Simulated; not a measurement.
# As4Ba2, a composed functional: a self-consistent calculation at fixed positions

Program: an electronic-structure code (development build), plane waves with its own PAW datasets. The cell is disordered. It was generated, and needn't be a real material.

## Input

Lengths are in Å, energies in eV and positions fractional. Keys for the starting density, mixing and convergence are left out.

```yaml
crystal:
  lattice:
    - [5.672559, -0.282875, 0.278399]
    - [0.05225, 6.683997, 0.033702]
    - [0.15305, 0.335101, 4.564059]
  atoms:
    - { symbol: As, position: [0.496613, 0.674489, 0.880445] }
    - { symbol: As, position: [0.759725, 0.209756, 0.561822] }
    - { symbol: As, position: [0.82061, 0.468577, 0.115303] }
    - { symbol: As, position: [0.80707, 0.036952, 0.072976] }
    - { symbol: Ba, position: [0.024833, 0.759817, 0.567483] }
    - { symbol: Ba, position: [0.310763, 0.241212, 0.17782] }
kpoints:
  mp_grid: { grid: [3, 3, 4], shift: [0.0, 0.0, 0.0] }
magnetization:
  spin_polarized: false
scf:
  occupations: { method: fermi_dirac }
  lower_state_search: "off"
hamiltonian:
  pseudopotentials: { kind: paw }
  xc: { exchange: rpw86, correlation: lyp }
basis:
  ecutwfc: 420
```

## Result

- Free energy: -31557.0133 eV per cell, -5259.5022 eV per atom (its zero depends on the PAW datasets)
- Energy extrapolated to zero smearing: -31556.9684 eV per cell
- Valence electrons: 80
- k-points at the start of the run: 19
- Spin: not polarised

Electrons near each atom are the smooth valence density's integral over a sphere (radii in Å: As 1.40, Ba 1.40). The spheres may overlap, only waves up to 11 Å⁻¹ are summed, and the values aren't ionic charges.

| Atom | Electrons |
|---|---|
| As 1 | 13.97 |
| As 2 | 14.08 |
| As 3 | 14.10 |
| As 4 | 14.11 |
| Ba 5 | 7.43 |
| Ba 6 | 7.44 |

Long-wave Fourier components of the smooth valence density, as its integral over the cell times exp(-iG·r), in electrons:

| h k l | d, Å | Re | Im |
|---|---|---|---|
| 0 1 0 | 6.656 | -2.08 | -6.82 |
| 1 0 0 | 5.662 | 2.14 | 29.7 |
| 0 0 1 | 4.549 | 15.3 | -3.48 |
| 1 -1 0 | 4.419 | -7.38 | 9.10 |
| 1 1 0 | 4.214 | 17.4 | -2.80 |
| 0 1 1 | 3.908 | -17.3 | 6.98 |
| 1 0 1 | 3.698 | -2.97 | -3.88 |
| 0 1 -1 | 3.620 | 6.39 | 7.46 |
| 1 0 -1 | 3.412 | -9.84 | 13.9 |
| 0 2 0 | 3.328 | -4.23 | -14.7 |
| 1 1 1 | 3.282 | -2.76 | -1.19 |
| 1 -1 1 | 3.185 | 2.29 | 9.37 |
| 1 -1 -1 | 3.155 | 19.2 | 9.89 |
| 1 -2 0 | 2.931 | 5.38 | 3.21 |

This state isn't known to be the ground state.
